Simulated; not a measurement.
# Li2RhCo3Ge2, PBEsol: a self-consistent calculation at fixed positions

Program: an electronic-structure code (development build), plane waves with its own PAW datasets. The cell is a crystal's, with a point defect. It was generated, and needn't be a real material.

## Input

Lengths are in Å, energies in eV and positions fractional. Keys for the starting density, mixing and convergence are left out.

```yaml
crystal:
  lattice:
    - [-2.784698, 5.868284, 2.862165]
    - [2.83787, -0.007973, 2.931282]
    - [2.841383, 2.968228, -0.011487]
  atoms:
    - { symbol: Li, position: [0.254907, 0.765252, 0.465778] }
    - { symbol: Li, position: [0.728296, 0.282669, 0.482038] }
    - { symbol: Rh, position: [0.112988, 0.336761, 0.298207] }
    - { symbol: Co, position: [0.608736, 0.839822, 0.302079] }
    - { symbol: Co, position: [0.358746, 0.121224, 0.807948] }
    - { symbol: Co, position: [0.888549, 0.624154, 0.708459] }
    - { symbol: Ge, position: [0.010994, 0.988748, 0.974888] }
    - { symbol: Ge, position: [0.512319, 0.480191, 0.006426] }
kpoints:
  mp_grid: { grid: [3, 5, 5], shift: [0.0, 0.0, 0.0] }
magnetization:
  spin_polarized: true
  magnetic_field: 257.46
scf:
  occupations: { method: fermi_dirac, width: 0.0103 }
hamiltonian:
  pseudopotentials: { kind: paw }
  xc: pbesol
basis:
  ecutwfc: 420
```

## Result

- Free energy: -30531.9758 eV per cell, -3816.4970 eV per atom (its zero depends on the PAW datasets)
- Energy extrapolated to zero smearing: -30531.9751 eV per cell
- Valence electrons: 102
- k-points at the start of the run: 38
- Spin: collinear
- Total spin moment of the cell: about 0.4 μB

Electrons near each atom are the smooth valence density's integral over a sphere (radii in Å: Li 1.40, Rh 1.40, Co 1.39, Ge 1.40). The spheres may overlap, only waves up to 11 Å⁻¹ are summed, and the values aren't ionic charges. The spin moments are the program's own, from other spheres that don't overlap.

| Atom | Electrons | Spin moment, μB |
|---|---|---|
| Li 1 | 3.60 | 0.00 |
| Li 2 | 3.40 | 0.00 |
| Rh 3 | 16.51 | 0.02 |
| Co 4 | 16.69 | 0.09 |
| Co 5 | 16.77 | 0.09 |
| Co 6 | 16.75 | 0.23 |
| Ge 7 | 13.49 | 0.00 |
| Ge 8 | 13.27 | 0.00 |

Long-wave Fourier components of the smooth valence density, as its integral over the cell times exp(-iG·r), in electrons:

| h k l | d, Å | Re | Im |
|---|---|---|---|
| 1 0 0 | 6.617 | 1.01 | -1.99 |
| 1 0 1 | 3.566 | -2.99 | -1.00 |
| 0 1 0 | 3.534 | 1.01 | 0.80 |
| 0 1 1 | 3.444 | 6.31 | -5.99 |
| 0 0 1 | 3.366 | 9.86 | 2.06 |
| 1 -1 0 | 3.361 | 19.6 | -6.11 |
| 1 1 1 | 3.350 | 15.5 | 0.40 |
| 2 0 0 | 3.309 | 20.2 | -1.79 |
| 2 0 1 | 2.953 | -25.1 | 3.36 |
| 1 1 0 | 2.919 | -23.7 | -7.74 |
| 1 -1 -1 | 2.826 | -22.7 | -9.12 |
| 2 1 1 | 2.677 | 0.90 | 1.63 |
| 2 -1 0 | 2.648 | -3.17 | -4.21 |
| 1 0 -1 | 2.639 | -6.27 | -11.0 |

This state isn't known to be the ground state.
